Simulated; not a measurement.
# C3O3S2H8, r2SCAN: a self-consistent calculation at fixed positions

Program: an electronic-structure code (development build), plane waves with its own PAW datasets. The system is an isolated atom, molecule or cluster in a periodic box.

## Input

Lengths are in Å, energies in eV and positions fractional. Keys for the starting density, mixing and convergence are left out.

```yaml
crystal:
  lattice:
    - [14.617984, 0.0, 0.0]
    - [0.0, 15.763696, 0.0]
    - [0.0, 0.0, 14.501061]
  atoms:
    - { symbol: C, position: [0.557422938, 0.611951927, 0.508991853] }
    - { symbol: C, position: [0.503357459, 0.540370453, 0.50793128] }
    - { symbol: C, position: [0.398913682, 0.559354692, 0.545234285] }
    - { symbol: O, position: [0.500840466, 0.502841819, 0.427102638] }
    - { symbol: S, position: [0.554707691, 0.462278106, 0.59982478] }
    - { symbol: S, position: [0.589569594, 0.469902119, 0.366989367] }
    - { symbol: O, position: [0.587896744, 0.366792629, 0.393582868] }
    - { symbol: O, position: [0.559869474, 0.662405603, 0.592647985] }
    - { symbol: H, position: [0.539073578, 0.658680056, 0.452385826] }
    - { symbol: H, position: [0.63025808, 0.598155691, 0.496154498] }
    - { symbol: H, position: [0.413242512, 0.583538076, 0.615452148] }
    - { symbol: H, position: [0.381268139, 0.613112503, 0.500977635] }
    - { symbol: H, position: [0.364053989, 0.510745578, 0.551741656] }
    - { symbol: H, position: [0.635946011, 0.473422663, 0.574555638] }
    - { symbol: H, position: [0.534387266, 0.337594397, 0.369995628] }
    - { symbol: H, position: [0.59767011, 0.63752494, 0.633010633] }
kpoints:
  mp_grid: { grid: [1, 1, 1], shift: [0.0, 0.0, 0.0] }
magnetization:
  spin_polarized: false
scf:
  occupations: { method: fixed }
  lower_state_search: "off"
hamiltonian:
  pseudopotentials: { kind: paw }
  xc: r2scan
basis:
  ecutwfc: 500
```

## Result

- Free energy: -4395.3707 eV per cell, -274.7107 eV per atom (its zero depends on the PAW datasets)
- Valence electrons: 50
- k-points at the start of the run: 1
- Spin: not polarised

Electrons near each atom are the smooth valence density's integral over a sphere (radii in Å: C 1.06, O 0.95, S 1.32, H 0.66). The spheres may overlap, only waves up to 11 Å⁻¹ are summed, and the values aren't ionic charges.

| Atom | Electrons |
|---|---|
| C 1 | 4.92 |
| C 2 | 5.01 |
| C 3 | 4.68 |
| O 4 | 6.07 |
| S 5 | 5.65 |
| S 6 | 6.15 |
| O 7 | 5.90 |
| O 8 | 6.03 |
| H 9 | 0.84 |
| H 10 | 0.88 |
| H 11 | 0.86 |
| H 12 | 0.87 |
| H 13 | 1.11 |
| H 14 | 0.86 |
| H 15 | 1.04 |
| H 16 | 1.27 |

Long-wave Fourier components of the smooth valence density, as its integral over the cell times exp(-iG·r), in electrons:

| h k l | d, Å | Re | Im |
|---|---|---|---|
| 0 1 0 | 15.764 | -40.8 | 5.56 |
| 1 0 0 | 14.618 | -43.8 | 10.1 |
| 0 0 1 | 14.501 | -41.7 | -1.18 |
| 1 1 0 | 10.719 | 37.1 | -12.3 |
| 1 -1 0 | 10.719 | 34.2 | -2.06 |
| 0 1 1 | 10.672 | 27.0 | -4.34 |
| 0 1 -1 | 10.672 | 41.2 | -7.62 |
| 1 0 1 | 10.295 | 39.0 | -6.38 |
| 1 0 -1 | 10.295 | 34.1 | -8.39 |
| 1 1 1 | 8.620 | -27.0 | 6.52 |
| 1 1 -1 | 8.620 | -34.6 | 14.5 |
| 1 -1 1 | 8.620 | -37.3 | 0.67 |
| 1 -1 -1 | 8.620 | -20.5 | -1.34 |
| 0 2 0 | 7.882 | 20.4 | -6.36 |

This state isn't known to be the ground state.
